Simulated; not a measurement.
# Mn2Sb2S4Br2, r2SCAN: a self-consistent calculation at fixed positions

Program: an electronic-structure code (development build), plane waves with its own PAW datasets. The cell is strained, with displaced atoms. It was generated, and needn't be a real material.

## Input

Lengths are in Å, energies in eV and positions fractional. Keys for the starting density, mixing and convergence are left out.

```yaml
crystal:
  lattice:
    - [-0.007523, 3.856814, -0.024769]
    - [6.316787, -1.940782, 0.056421]
    - [0.100089, 0.061316, -9.698567]
  atoms:
    - { symbol: Mn, position: [0.019233, 0.027073, 0.517812] }
    - { symbol: Sb, position: [0.307812, 0.578312, 0.837423] }
    - { symbol: Sb, position: [0.77163, 0.427612, 0.200657] }
    - { symbol: S, position: [0.941132, 0.853161, 0.790321] }
    - { symbol: S, position: [0.069145, 0.130967, 0.26555] }
    - { symbol: Br, position: [0.360193, 0.757311, 0.438676] }
    - { symbol: Br, position: [0.645007, 0.260615, 0.568621] }
    - { symbol: S, position: [0.328781, 0.698712, 0.012476] }
    - { symbol: S, position: [0.560576, 0.287951, 0.946714] }
    - { symbol: Mn, position: [0.013651, 0.962028, 0.988286] }
kpoints:
  mp_grid: { grid: [5, 3, 2], shift: [0.5, 0.0, 0.5] }
magnetization:
  spin_polarized: false
scf:
  occupations: { method: fermi_dirac }
  lower_state_search: "off"
hamiltonian:
  pseudopotentials: { kind: paw }
  xc: r2scan
basis:
  ecutwfc: 500
```

## Result

- Free energy: -30011.0630 eV per cell, -3001.1063 eV per atom (its zero depends on the PAW datasets)
- Energy extrapolated to zero smearing: -30010.8813 eV per cell
- Valence electrons: 98
- k-points at the start of the run: 15
- Spin: not polarised

Electrons near each atom are the smooth valence density's integral over a sphere (radii in Å: Mn 1.40, Sb 1.40, S 1.32, Br 1.40). The spheres may overlap, only waves up to 11 Å⁻¹ are summed, and the values aren't ionic charges.

| Atom | Electrons |
|---|---|
| Mn 1 | 14.13 |
| Sb 2 | 13.73 |
| Sb 3 | 12.78 |
| S 4 | 5.54 |
| S 5 | 5.17 |
| Br 6 | 6.07 |
| Br 7 | 6.13 |
| S 8 | 6.12 |
| S 9 | 5.26 |
| Mn 10 | 14.51 |

Long-wave Fourier components of the smooth valence density, as its integral over the cell times exp(-iG·r), in electrons:

| h k l | d, Å | Re | Im |
|---|---|---|---|
| 0 0 1 | 9.698 | 11.4 | 2.83 |
| 0 1 0 | 6.313 | 7.18 | 1.57 |
| 0 1 1 | 5.299 | -21.8 | 10.6 |
| 0 1 -1 | 5.283 | -0.15 | 5.24 |
| 0 0 2 | 4.849 | 16.6 | 7.48 |
| 0 1 2 | 3.852 | 16.1 | 1.29 |
| 0 1 -2 | 3.839 | 40.2 | 5.33 |
| 1 -1 0 | 3.692 | 12.7 | -3.08 |
| 1 0 0 | 3.684 | 17.3 | -3.88 |
| 1 -1 1 | 3.464 | -9.85 | 3.12 |
| 1 0 1 | 3.459 | 10.9 | -5.78 |
| 1 -1 -1 | 3.438 | 9.99 | -8.38 |
| 1 0 -1 | 3.429 | -12.9 | 0.20 |
| 0 0 3 | 3.233 | -15.3 | 14.9 |

This state isn't known to be the ground state.
